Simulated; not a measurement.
# BaF6Cr, r2SCAN +U: a self-consistent calculation at fixed positions

Program: an electronic-structure code (development build), plane waves with its own PAW datasets. The cell is strained, with displaced atoms. It was generated, and needn't be a real material.

## Input

Lengths are in Å, energies in eV and positions fractional. Keys for the starting density, mixing and convergence are left out.

```yaml
crystal:
  lattice:
    - [3.566631, 2.071499, 2.51464]
    - [-3.639687, 2.259821, 2.4597]
    - [0.126564, -4.315452, 2.47306]
  atoms:
    - { symbol: Ba, position: [0.535469, 0.507975, 0.530203] }
    - { symbol: F, position: [0.244025, 0.875916, 0.265595] }
    - { symbol: F, position: [0.246003, 0.260246, 0.898063] }
    - { symbol: F, position: [0.905672, 0.255956, 0.251039] }
    - { symbol: F, position: [0.731771, 0.044422, 0.760089] }
    - { symbol: F, position: [0.078824, 0.723578, 0.739102] }
    - { symbol: F, position: [0.734574, 0.717671, 0.08589] }
    - { symbol: Cr, position: [0.986683, 0.999051, 0.990519] }
kpoints:
  mp_grid: { grid: [4, 4, 4], shift: [0.5, 0.5, 0.5] }
magnetization:
  spin_polarized: true
scf:
  occupations: { method: fermi_dirac }
hamiltonian:
  pseudopotentials: { kind: paw }
  xc: r2scan
  hubbard:
    projectors: all-electron-ortho-atomic
    sites: [{ species: Cr, l: d, u_eff: 3.83 }]
basis:
  ecutwfc: 500
```

## Result

- Free energy: -14211.7781 eV per cell, -1776.4723 eV per atom (its zero depends on the PAW datasets)
- Energy extrapolated to zero smearing: -14211.7781 eV per cell
- Valence electrons: 66
- k-points at the start of the run: 32
- Spin: collinear
- Total spin moment of the cell: about 2.0 μB

Electrons near each atom are the smooth valence density's integral over a sphere (radii in Å: Ba 1.40, F 0.96, Cr 1.40). The spheres may overlap, only waves up to 11 Å⁻¹ are summed, and the values aren't ionic charges. The spin moments are the program's own, from other spheres that don't overlap.

| Atom | Electrons | Spin moment, μB |
|---|---|---|
| Ba 1 | 7.28 | 0.00 |
| F 2 | 6.71 | -0.03 |
| F 3 | 6.75 | 0.03 |
| F 4 | 6.78 | -0.01 |
| F 5 | 6.84 | 0.00 |
| F 6 | 6.77 | -0.02 |
| F 7 | 6.75 | 0.01 |
| Cr 8 | 15.49 | 1.54 |

Eigenvalues of the Hubbard occupation matrices (spin up; spin down):

- Cr 8 3d: 0.26 0.31 0.37 0.96 0.97; 0.12 0.13 0.17 0.27 0.29

Long-wave Fourier components of the smooth valence density, as its integral over the cell times exp(-iG·r), in electrons:

| h k l | d, Å | Re | Im |
|---|---|---|---|
| 0 0 1 | 4.874 | 15.3 | 2.30 |
| 0 1 0 | 4.842 | 12.9 | 3.04 |
| 1 0 0 | 4.782 | 15.3 | 2.66 |
| 0 1 -1 | 3.789 | 13.0 | -1.60 |
| 1 0 -1 | 3.621 | 12.7 | 1.76 |
| 1 -1 0 | 3.599 | 12.9 | 1.04 |
| 1 0 1 | 3.238 | 13.0 | 0.99 |
| 1 1 0 | 3.235 | 11.8 | 0.55 |
| 0 1 1 | 3.165 | 12.3 | 0.15 |
| 1 1 -1 | 2.974 | 16.0 | 4.51 |
| 1 -1 1 | 2.965 | 14.4 | 5.34 |
| 1 -1 -1 | 2.831 | 15.8 | -0.92 |
| 1 1 1 | 2.482 | -20.3 | -2.81 |
| 0 0 2 | 2.437 | -5.65 | 1.47 |

This state isn't known to be the ground state.
